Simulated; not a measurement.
# F8Na2Au2, PBE: a self-consistent calculation at fixed positions

Program: an electronic-structure code (development build), plane waves with its own PAW datasets. The cell is strained, with displaced atoms. It was generated, and needn't be a real material.

## Input

Lengths are in Å, energies in eV and positions fractional. Keys for the starting density, mixing and convergence are left out.

```yaml
crystal:
  lattice:
    - [0.092091, 5.62045, 0.060182]
    - [5.719386, 0.092091, 0.062222]
    - [2.847875, 2.800303, -5.093139]
  atoms:
    - { symbol: F, position: [0.810068, 0.298892, 0.757875] }
    - { symbol: F, position: [0.279696, 0.45449, 0.741489] }
    - { symbol: F, position: [0.446892, 0.962875, 0.732946] }
    - { symbol: F, position: [0.927953, 0.797351, 0.754382] }
    - { symbol: F, position: [0.652806, 0.535635, 0.309937] }
    - { symbol: F, position: [0.177832, 0.677007, 0.285655] }
    - { symbol: F, position: [0.004603, 0.163171, 0.297818] }
    - { symbol: F, position: [0.520917, 0.027681, 0.283389] }
    - { symbol: Na, position: [0.220165, 0.237097, 0.525084] }
    - { symbol: Na, position: [0.777646, 0.748774, 0.520596] }
    - { symbol: Au, position: [0.497086, 0.966753, 0.021595] }
    - { symbol: Au, position: [0.998877, 0.494, 0.985153] }
kpoints:
  mp_grid: { grid: [4, 4, 4], shift: [0.5, 0.0, 0.5] }
magnetization:
  spin_polarized: false
scf:
  occupations: { method: fermi_dirac }
  lower_state_search: "off"
hamiltonian:
  pseudopotentials: { kind: paw }
  xc: pbe
basis:
  ecutwfc: 420
```

## Result

- Free energy: -35735.2363 eV per cell, -2977.9364 eV per atom (its zero depends on the PAW datasets)
- Energy extrapolated to zero smearing: -35735.2361 eV per cell
- Valence electrons: 112
- k-points at the start of the run: 32
- Spin: not polarised

Electrons near each atom are the smooth valence density's integral over a sphere (radii in Å: F 0.96, Na 1.40, Au 1.40). The spheres may overlap, only waves up to 11 Å⁻¹ are summed, and the values aren't ionic charges.

| Atom | Electrons |
|---|---|
| F 1 | 6.65 |
| F 2 | 6.79 |
| F 3 | 6.66 |
| F 4 | 6.73 |
| F 5 | 6.60 |
| F 6 | 6.67 |
| F 7 | 6.64 |
| F 8 | 6.68 |
| Na 9 | 8.35 |
| Na 10 | 8.43 |
| Au 11 | 17.91 |
| Au 12 | 18.20 |

Long-wave Fourier components of the smooth valence density, as the integral over the cell of the density times exp(-iG·r), in electrons:

| h k l | d, Å | Re | Im |
|---|---|---|---|
| 0 0 1 | 5.153 | 7.83 | 2.45 |
| 0 1 0 | 5.045 | 0.84 | 2.89 |
| 1 0 0 | 4.976 | 2.84 | 0.44 |
| 0 1 1 | 4.954 | 0.95 | -1.69 |
| 1 0 1 | 4.889 | -1.82 | 5.47 |
| 1 1 1 | 4.072 | -23.1 | -7.30 |
| 1 -1 0 | 3.944 | -22.6 | 4.03 |
| 1 1 0 | 3.244 | -36.4 | -3.47 |
| 1 1 2 | 3.148 | -33.2 | 2.44 |
| 1 -1 1 | 3.132 | -36.1 | 4.53 |
| 1 -1 -1 | 3.131 | -36.9 | 1.12 |
| 0 1 -1 | 2.973 | -1.90 | 4.91 |
| 1 0 -1 | 2.958 | -1.09 | -4.42 |
| 0 1 2 | 2.917 | -0.35 | -5.09 |

This state isn't known to be the ground state.
